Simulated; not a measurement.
# NGeCa3, HSE06: a self-consistent calculation at fixed positions

Program: an electronic-structure code (development build), plane waves with its own PAW datasets. The cell is strained, with displaced atoms. It was generated, and needn't be a real material.

## Input

Lengths are in Å, energies in eV and positions fractional. Keys for the starting density, mixing and convergence are left out.

```yaml
crystal:
  lattice:
    - [4.679858, -0.090568, 0.106979]
    - [-0.090568, 4.912769, 0.015166]
    - [0.106979, 0.015166, 4.851769]
  atoms:
    - { symbol: "N", position: [0.513614, 0.527255, 0.456641] }
    - { symbol: Ge, position: [0.019592, 0.989114, 0.978094] }
    - { symbol: Ca, position: [0.005331, 0.523911, 0.509114] }
    - { symbol: Ca, position: [0.453491, 0.000258, 0.485084] }
    - { symbol: Ca, position: [0.455278, 0.558018, 0.988218] }
kpoints:
  mp_grid: { grid: [3, 2, 2], shift: [0, 0, 0] }
magnetization:
  spin_polarized: false
scf:
  occupations: { method: fermi_dirac }
hamiltonian:
  pseudopotentials: { kind: paw }
  xc: hse06
basis:
  ecutwfc: 420
```

## Result

The hybrid ran on the mesh above. Its free energy and density were then corrected to a 4×4×4 mesh, by adding the change that a PBE run showed between the two meshes.

- Free energy: -10135.4969 eV per cell, -2027.0994 eV per atom (its zero depends on the PAW datasets)
- Valence electrons: 49
- k-points at the start of the run: 8
- Spin: not polarised

Electrons near each atom are the smooth valence density's integral over a sphere (radii in Å: N 1.02, Ge 1.40, Ca 1.40). The spheres may overlap, only waves up to 11 Å⁻¹ are summed, and the values aren't ionic charges.

| Atom | Electrons |
|---|---|
| N 1 | 4.80 |
| Ge 2 | 12.79 |
| Ca 3 | 8.58 |
| Ca 4 | 8.53 |
| Ca 5 | 8.54 |

Long-wave Fourier components of the smooth valence density, as its integral over the cell times exp(-iG·r), in electrons:

| h k l | d, Å | Re | Im |
|---|---|---|---|
| 0 1 0 | 4.910 | 0.37 | 5.50 |
| 0 0 1 | 4.848 | -0.15 | 0.68 |
| 1 0 0 | 4.674 | 0.40 | -5.58 |
| 0 1 1 | 3.463 | 8.15 | 2.47 |
| 1 -1 0 | 3.451 | 7.11 | -0.46 |
| 1 0 1 | 3.443 | 8.16 | 1.64 |
| 0 1 -1 | 3.437 | 8.40 | 0.19 |
| 1 1 0 | 3.323 | 8.32 | -2.70 |
| 1 0 -1 | 3.292 | 7.47 | -4.22 |
| 1 -1 1 | 2.850 | 20.5 | 4.17 |
| 1 1 1 | 2.790 | 21.1 | 1.37 |
| 1 -1 -1 | 2.775 | 20.1 | 2.41 |
| 1 1 -1 | 2.695 | 21.2 | -0.57 |
| 0 2 0 | 2.455 | 23.5 | -4.36 |

This state isn't known to be the ground state.
